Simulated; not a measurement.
# K3LaBi2, a composed functional: a self-consistent calculation at fixed positions

Program: an electronic-structure code (development build), plane waves with its own PAW datasets. The cell is a known structure type with other elements put in, then strained and with its atoms displaced. It was generated, and needn't be a real material.

## Input

Lengths are in Å, energies in eV and positions fractional. Keys for the starting density, mixing and convergence are left out.

```yaml
crystal:
  lattice:
    - [5.057179, 0.057802, 0.024179]
    - [-2.478532, 4.574772, 0.089633]
    - [0.038796, 0.188471, 8.687785]
  atoms:
    - { symbol: K, position: [0.326251, 0.661729, 0.650484] }
    - { symbol: K, position: [0.67098, 0.342461, 0.348744] }
    - { symbol: K, position: [0.013889, 0.998797, 0.507515] }
    - { symbol: La, position: [0.005191, 0.011167, 0.999988] }
    - { symbol: Bi, position: [0.342379, 0.665884, 0.244376] }
    - { symbol: Bi, position: [0.668506, 0.353465, 0.743617] }
kpoints:
  mp_grid: { grid: [4, 4, 2], shift: [0.0, 0.5, 0.5] }
magnetization:
  spin_polarized: false
scf:
  occupations: { method: fermi_dirac, width: 0.0163 }
  lower_state_search: "off"
hamiltonian:
  pseudopotentials: { kind: paw }
  xc:
    exchange: { pbe: { weight: 1.0, kappa: 1.16, mu: 0.1013 } }
    correlation: pbesol
basis:
  ecutwfc: 420
```

## Result

- Free energy: -35077.7800 eV per cell, -5846.2967 eV per atom (its zero depends on the PAW datasets)
- Energy extrapolated to zero smearing: -35077.7800 eV per cell
- Valence electrons: 68
- k-points at the start of the run: 16
- Spin: not polarised

Electrons near each atom are the smooth valence density's integral over a sphere (radii in Å: K 1.40, La 1.40, Bi 1.40). The spheres may overlap, only waves up to 11 Å⁻¹ are summed, and the values aren't ionic charges.

| Atom | Electrons |
|---|---|
| K 1 | 7.99 |
| K 2 | 7.98 |
| K 3 | 7.89 |
| La 4 | 8.02 |
| Bi 5 | 13.00 |
| Bi 6 | 13.02 |

Long-wave Fourier components of the smooth valence density, as its integral over the cell times exp(-iG·r), in electrons:

| h k l | d, Å | Re | Im |
|---|---|---|---|
| 0 0 1 | 8.681 | -8.31 | 0.37 |
| 0 1 0 | 4.599 | -6.42 | 0.43 |
| 1 0 0 | 4.473 | -4.67 | -0.44 |
| 1 -1 0 | 4.390 | -2.82 | -0.78 |
| 0 0 2 | 4.341 | -13.3 | -2.29 |
| 0 1 1 | 4.140 | 12.7 | -0.53 |
| 1 0 1 | 4.023 | -5.68 | 0.72 |
| 0 1 -1 | 3.993 | -5.05 | 0.74 |
| 1 -1 -1 | 3.939 | -6.65 | 0.96 |
| 1 0 -1 | 3.930 | 11.5 | -1.23 |
| 1 -1 1 | 3.897 | 12.8 | 2.14 |
| 0 1 2 | 3.228 | 29.5 | -0.71 |
| 1 0 2 | 3.161 | 10.9 | -0.83 |
| 1 -1 -2 | 3.108 | 9.37 | -0.30 |

This state isn't known to be the ground state.
